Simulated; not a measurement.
# Ir2As4, a composed functional: a self-consistent calculation at fixed positions

Program: an electronic-structure code (development build), plane waves with its own PAW datasets. The cell is a known structure type with other elements put in, at an estimated volume. It was generated, and needn't be a real material.

## Input

Lengths are in Å, energies in eV and positions fractional. Keys for the starting density, mixing and convergence are left out.

```yaml
crystal:
  lattice:
    - [5.465728, 0.0, 0.0]
    - [0.0, 6.242935, 0.0]
    - [0.0, 0.0, 3.027236]
  atoms:
    - { symbol: Ir, position: [0.0, 0.0, 0.0] }
    - { symbol: Ir, position: [0.5, 0.5, 0.5] }
    - { symbol: As, position: [0.17067, 0.36607, 0.0] }
    - { symbol: As, position: [0.82933, 0.63393, 0.0] }
    - { symbol: As, position: [0.67067, 0.13393, 0.5] }
    - { symbol: As, position: [0.32933, 0.86607, 0.5] }
kpoints:
  mp_grid: { grid: [2, 2, 4], shift: [0, 0, 0] }
magnetization:
  spin_polarized: false
scf:
  occupations: { method: gaussian, width: 0.1964 }
hamiltonian:
  pseudopotentials: { kind: paw }
  xc:
    exchange: pbe
    correlation: pbe
    exx: [{ coeff: 0.378, omega: 1.172 }, { coeff: 0.116 }]
basis:
  ecutwfc: 420
```

## Result

The hybrid ran on the mesh above. Its free energy and density were then corrected to a 4×3×6 mesh, by adding the change that a PBE run showed between the two meshes.

- Free energy: -43304.5776 eV per cell, -7217.4296 eV per atom (its zero depends on the PAW datasets)
- Valence electrons: 94
- k-points at the start of the run: 12
- Spin: not polarised

Electrons near each atom are the smooth valence density's integral over a sphere (radii in Å: Ir 1.40, As 1.40). The spheres may overlap, only waves up to 11 Å⁻¹ are summed, and the values aren't ionic charges.

| Atom | Electrons |
|---|---|
| Ir 1 | 16.27 |
| Ir 2 | 16.27 |
| As 3 | 14.27 |
| As 4 | 14.27 |
| As 5 | 14.27 |
| As 6 | 14.27 |

Long-wave Fourier components of the smooth valence density, as the integral over the cell of the density times exp(-iG·r), in electrons:

| h k l | d, Å | Re | Im |
|---|---|---|---|
| 1 1 0 | 4.112 | 10.3 | 0.00 |
| 1 -1 0 | 4.112 | 10.3 | 0.00 |
| 0 2 0 | 3.122 | 16.1 | 0.00 |
| 2 0 0 | 2.733 | -2.32 | 0.00 |
| 0 1 1 | 2.724 | -7.00 | 0.00 |
| 0 1 -1 | 2.724 | -7.00 | 0.00 |
| 1 2 0 | 2.711 | 32.4 | 0.00 |
| 1 -2 0 | 2.711 | -32.4 | 0.00 |
| 1 0 1 | 2.648 | 34.9 | 0.00 |
| 1 0 -1 | 2.648 | 34.9 | 0.00 |
| 2 1 0 | 2.503 | -22.0 | 0.00 |
| 2 -1 0 | 2.503 | 22.0 | 0.00 |
| 1 1 1 | 2.438 | -22.4 | 0.00 |
| 1 1 -1 | 2.438 | -22.4 | 0.00 |

This state isn't known to be the ground state.
